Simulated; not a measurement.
# Ir6Mo4, PBE: a self-consistent calculation at fixed positions

Program: an electronic-structure code (development build), plane waves with its own PAW datasets. The system is an isolated atom, molecule or cluster in a periodic box.

## Input

Lengths are in Å, energies in eV and positions fractional. Keys for the starting density, mixing and convergence are left out.

```yaml
crystal:
  lattice:
    - [16.513271, 0.0, 0.0]
    - [0.0, 16.513271, 0.0]
    - [0.0, 0.0, 16.513271]
  atoms:
    - { symbol: Ir, position: [0.5, 0.5, 0.5] }
    - { symbol: Mo, position: [0.415550808, 0.548737212, 0.364779491] }
    - { symbol: Mo, position: [0.415550808, 0.548737212, 0.635220509] }
    - { symbol: Ir, position: [0.331135457, 0.5, 0.5] }
    - { symbol: Ir, position: [0.584770678, 0.548942359, 0.635220509] }
    - { symbol: Mo, position: [0.584753757, 0.646446089, 0.5] }
    - { symbol: Ir, position: [0.415567728, 0.646240942, 0.5] }
    - { symbol: Ir, position: [0.5, 0.402115282, 0.364779491] }
    - { symbol: Ir, position: [0.584770678, 0.548942359, 0.364779491] }
    - { symbol: Mo, position: [0.415550808, 0.35337807, 0.5] }
kpoints:
  mp_grid: { grid: [1, 1, 1], shift: [0.0, 0.0, 0.0] }
magnetization:
  spin_polarized: false
scf:
  occupations: { method: fermi_dirac }
  lower_state_search: "off"
hamiltonian:
  pseudopotentials: { kind: paw }
  xc: pbe
basis:
  ecutwfc: 420
```

## Result

- Free energy: -91403.2957 eV per cell, -9140.3296 eV per atom (its zero depends on the PAW datasets)
- Energy extrapolated to zero smearing: -91402.7242 eV per cell
- Valence electrons: 158
- k-points at the start of the run: 1
- Spin: not polarised

Electrons near each atom are the smooth valence density's integral over a sphere (radii in Å: Ir 1.40, Mo 1.40). The spheres may overlap, only waves up to 11 Å⁻¹ are summed, and the values aren't ionic charges.

| Atom | Electrons |
|---|---|
| Ir 1 | 15.79 |
| Mo 2 | 12.28 |
| Mo 3 | 12.26 |
| Ir 4 | 15.66 |
| Ir 5 | 15.59 |
| Mo 6 | 12.23 |
| Ir 7 | 15.65 |
| Ir 8 | 15.60 |
| Ir 9 | 15.62 |
| Mo 10 | 12.21 |

Long-wave Fourier components of the smooth valence density, as its integral over the cell times exp(-iG·r), in electrons:

| h k l | d, Å | Re | Im |
|---|---|---|---|
| 0 0 1 | 16.513 | -128 | -12.6 |
| 0 1 0 | 16.513 | -131 | 22.0 |
| 1 0 0 | 16.513 | -132 | -19.8 |
| 0 1 1 | 11.677 | 98.1 | -8.57 |
| 0 1 -1 | 11.677 | 112 | -28.7 |
| 1 0 1 | 11.677 | 106 | 32.8 |
| 1 0 -1 | 11.677 | 106 | 8.17 |
| 1 1 0 | 11.677 | 104 | -1.07 |
| 1 -1 0 | 11.677 | 114 | 33.5 |
| 1 1 1 | 9.534 | -74.7 | -11.8 |
| 1 1 -1 | 9.534 | -88.7 | 7.77 |
| 1 -1 1 | 9.534 | -97.7 | -41.9 |
| 1 -1 -1 | 9.534 | -83.8 | -22.0 |
| 0 0 2 | 8.257 | 63.6 | 15.7 |

This state isn't known to be the ground state.
